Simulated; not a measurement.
# ClBi2O4Yb, PBE: a self-consistent calculation at fixed positions

Program: an electronic-structure code (development build), plane waves with its own PAW datasets. The cell is strained, with displaced atoms. It was generated, and needn't be a real material.

## Input

Lengths are in Å, energies in eV and positions fractional. Keys for the starting density, mixing and convergence are left out.

```yaml
crystal:
  lattice:
    - [3.749518, 0.054681, -0.084057]
    - [0.054681, 3.952407, -0.051472]
    - [-0.19451, -0.119107, 8.907598]
  atoms:
    - { symbol: Cl, position: [0.989106, 0.022698, 0.501829] }
    - { symbol: Bi, position: [0.494358, 0.489861, 0.713663] }
    - { symbol: Bi, position: [0.527701, 0.513914, 0.256814] }
    - { symbol: O, position: [0.548635, 0.97658, 0.854885] }
    - { symbol: O, position: [0.01938, 0.47263, 0.84816] }
    - { symbol: O, position: [0.519893, 0.008883, 0.151353] }
    - { symbol: O, position: [0.9973, 0.48083, 0.140667] }
    - { symbol: Yb, position: [0.991938, 0.026037, 0.983143] }
kpoints:
  mp_grid: { grid: [5, 5, 2], shift: [0.5, 0.0, 0.0] }
magnetization:
  spin_polarized: false
scf:
  occupations: { method: fermi_dirac }
  lower_state_search: "off"
hamiltonian:
  pseudopotentials: { kind: paw }
  xc: pbe
basis:
  ecutwfc: 420
```

## Result

- Free energy: -41940.9789 eV per cell, -5242.6224 eV per atom (its zero depends on the PAW datasets)
- Energy extrapolated to zero smearing: -41940.8434 eV per cell
- Valence electrons: 85
- k-points at the start of the run: 26
- Spin: not polarised

Electrons near each atom are the smooth valence density's integral over a sphere (radii in Å: Cl 1.28, Bi 1.40, O 0.95, Yb 1.40). The spheres may overlap, only waves up to 11 Å⁻¹ are summed, and the values aren't ionic charges.

| Atom | Electrons |
|---|---|
| Cl 1 | 6.19 |
| Bi 2 | 12.67 |
| Bi 3 | 12.88 |
| O 4 | 5.74 |
| O 5 | 5.72 |
| O 6 | 5.71 |
| O 7 | 5.75 |
| Yb 8 | 22.33 |

Long-wave Fourier components of the smooth valence density, as its integral over the cell times exp(-iG·r), in electrons:

| h k l | d, Å | Re | Im |
|---|---|---|---|
| 0 0 1 | 8.899 | 26.4 | 2.20 |
| 0 0 2 | 4.449 | -1.77 | 0.16 |
| 0 1 0 | 3.950 | 3.65 | -4.54 |
| 1 0 0 | 3.746 | 4.25 | 4.17 |
| 0 1 -1 | 3.645 | 14.8 | -4.62 |
| 0 1 1 | 3.577 | 17.0 | -0.94 |
| 1 0 -1 | 3.508 | 14.6 | -0.94 |
| 1 0 1 | 3.400 | 17.6 | 4.02 |
| 0 1 -2 | 2.992 | 34.2 | -9.33 |
| 0 0 3 | 2.966 | 1.22 | 6.55 |
| 1 0 -2 | 2.929 | 34.3 | -6.23 |
| 0 1 2 | 2.917 | 32.6 | 3.19 |
| 1 0 2 | 2.806 | 31.8 | 5.23 |
| 1 1 0 | 2.756 | 15.5 | -2.49 |

This state isn't known to be the ground state.
